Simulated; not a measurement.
# Si3Ce2BrCu2, PBE: a self-consistent calculation at fixed positions

Program: an electronic-structure code (development build), plane waves with its own PAW datasets. The cell is a crystal's, with a point defect. It was generated, and needn't be a real material.

## Input

Lengths are in Å, energies in eV and positions fractional. Keys for the starting density, mixing and convergence are left out.

```yaml
crystal:
  lattice:
    - [4.169628, -0.006403, 0.000774]
    - [2.098458, -9.022788, 0.054313]
    - [-0.00076, 0.024832, -4.138327]
  atoms:
    - { symbol: Si, position: [0.447679, 0.062622, 0.783908] }
    - { symbol: Si, position: [0.54763, 0.922898, 0.207761] }
    - { symbol: Ce, position: [0.119303, 0.808858, 0.782091] }
    - { symbol: Ce, position: [0.841488, 0.223313, 0.187161] }
    - { symbol: Br, position: [0.32348, 0.337988, 0.687508] }
    - { symbol: Si, position: [0.696204, 0.638323, 0.249824] }
    - { symbol: Cu, position: [0.715468, 0.492335, 0.755978] }
    - { symbol: Cu, position: [0.163562, 0.505656, 0.246828] }
kpoints:
  mp_grid: { grid: [5, 2, 4], shift: [0.5, 0.0, 0.0] }
magnetization:
  spin_polarized: false
scf:
  occupations: { method: fermi_dirac }
  lower_state_search: "off"
hamiltonian:
  pseudopotentials: { kind: paw }
  xc: pbe
basis:
  ecutwfc: 420
```

## Result

- Free energy: -31093.4366 eV per cell, -3886.6796 eV per atom (its zero depends on the PAW datasets)
- Energy extrapolated to zero smearing: -31093.2271 eV per cell
- Valence electrons: 81
- k-points at the start of the run: 22
- Spin: not polarised

Electrons near each atom are the smooth valence density's integral over a sphere (radii in Å: Si 1.40, Ce 1.40, Br 1.40, Cu 1.40). The spheres may overlap, only waves up to 11 Å⁻¹ are summed, and the values aren't ionic charges.

| Atom | Electrons |
|---|---|
| Si 1 | 3.56 |
| Si 2 | 3.51 |
| Ce 3 | 9.33 |
| Ce 4 | 9.38 |
| Br 5 | 6.34 |
| Si 6 | 3.63 |
| Cu 7 | 18.67 |
| Cu 8 | 18.82 |

Long-wave Fourier components of the smooth valence density, as its integral over the cell times exp(-iG·r), in electrons:

| h k l | d, Å | Re | Im |
|---|---|---|---|
| 0 1 0 | 9.019 | -30.3 | -3.14 |
| 0 2 0 | 4.510 | 21.2 | 5.03 |
| 0 0 1 | 4.138 | 4.54 | 2.26 |
| 1 1 0 | 4.065 | 1.58 | 0.31 |
| 1 0 0 | 4.060 | 7.25 | 1.21 |
| 0 1 -1 | 3.778 | 5.83 | -0.62 |
| 0 1 1 | 3.744 | -2.63 | 0.80 |
| 1 2 0 | 3.431 | 2.98 | 1.10 |
| 1 -1 0 | 3.421 | -9.46 | -3.92 |
| 0 2 -1 | 3.067 | 8.12 | -0.70 |
| 0 2 1 | 3.031 | -9.37 | -0.96 |
| 0 3 0 | 3.006 | -31.0 | 1.91 |
| 1 1 -1 | 2.904 | -17.6 | -11.5 |
| 1 0 1 | 2.901 | -14.9 | -8.41 |

This state isn't known to be the ground state.
